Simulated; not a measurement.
# Sc3FPt6In4, a composed functional: a self-consistent calculation at fixed positions

Program: an electronic-structure code (development build), plane waves with its own PAW datasets. The cell is a crystal's, with a point defect. It was generated, and needn't be a real material.

## Input

Lengths are in Å, energies in eV and positions fractional. Keys for the starting density, mixing and convergence are left out.

```yaml
crystal:
  lattice:
    - [6.576614, -0.008325, -0.017501]
    - [-0.011382, 8.895804, -0.023016]
    - [-0.011116, -0.010692, 4.226751]
  atoms:
    - { symbol: Sc, position: [0.389739, 0.164741, 0.020732] }
    - { symbol: Sc, position: [0.609324, 0.83487, 0.988749] }
    - { symbol: Sc, position: [0.8894, 0.326133, 0.999502] }
    - { symbol: F, position: [0.111083, 0.6637, 0.98331] }
    - { symbol: Pt, position: [0.191787, 0.418421, 0.517376] }
    - { symbol: Pt, position: [0.816287, 0.583009, 0.508583] }
    - { symbol: Pt, position: [0.685806, 0.083719, 0.499223] }
    - { symbol: Pt, position: [0.307876, 0.91088, 0.492211] }
    - { symbol: Pt, position: [0.005479, 0.001938, 0.003242] }
    - { symbol: Pt, position: [0.505485, 0.50449, 0.008371] }
    - { symbol: In, position: [0.077417, 0.150074, 0.498597] }
    - { symbol: In, position: [0.925608, 0.845838, 0.500409] }
    - { symbol: In, position: [0.561683, 0.353084, 0.519705] }
    - { symbol: In, position: [0.428495, 0.651803, 0.509252] }
kpoints:
  mp_grid: { grid: [3, 2, 4], shift: [0.5, 0.0, 0.0] }
magnetization:
  spin_polarized: false
scf:
  occupations: { method: fermi_dirac, width: 0.0638 }
  lower_state_search: "off"
hamiltonian:
  pseudopotentials: { kind: paw }
  xc:
    exchange: { pbe: { weight: 1.0, kappa: 1.23, mu: 0.1629 } }
    correlation: lyp
basis:
  ecutwfc: 420
```

## Result

- Free energy: -103920.1329 eV per cell, -7422.8666 eV per atom (its zero depends on the PAW datasets)
- Energy extrapolated to zero smearing: -103920.0819 eV per cell
- Valence electrons: 200
- k-points at the start of the run: 14
- Spin: not polarised

Electrons near each atom are the smooth valence density's integral over a sphere (radii in Å: Sc 1.40, F 0.96, Pt 1.40, In 1.40). The spheres may overlap, only waves up to 11 Å⁻¹ are summed, and the values aren't ionic charges.

| Atom | Electrons |
|---|---|
| Sc 1 | 9.53 |
| Sc 2 | 9.50 |
| Sc 3 | 9.46 |
| F 4 | 6.58 |
| Pt 5 | 17.13 |
| Pt 6 | 17.07 |
| Pt 7 | 17.12 |
| Pt 8 | 17.17 |
| Pt 9 | 17.25 |
| Pt 10 | 17.26 |
| In 11 | 12.15 |
| In 12 | 12.02 |
| In 13 | 12.18 |
| In 14 | 12.08 |

Long-wave Fourier components of the smooth valence density, as its integral over the cell times exp(-iG·r), in electrons:

| h k l | d, Å | Re | Im |
|---|---|---|---|
| 0 1 0 | 8.896 | 1.34 | -1.79 |
| 1 0 0 | 6.577 | -2.54 | 0.31 |
| 1 -1 0 | 5.295 | 21.5 | 0.48 |
| 1 1 0 | 5.282 | 18.8 | -2.70 |
| 0 2 0 | 4.448 | 27.9 | 0.22 |
| 0 0 1 | 4.227 | -35.8 | 2.37 |
| 0 1 -1 | 3.825 | 2.26 | 1.61 |
| 0 1 1 | 3.810 | 0.71 | -5.59 |
| 1 -2 0 | 3.689 | -11.4 | -0.41 |
| 1 2 0 | 3.680 | 11.6 | -0.18 |
| 1 0 -1 | 3.564 | 0.00 | 0.99 |
| 1 0 1 | 3.547 | -1.26 | 2.41 |
| 1 1 -1 | 3.312 | 13.3 | -2.36 |
| 1 -1 -1 | 3.305 | 13.5 | 1.14 |

This state isn't known to be the ground state.
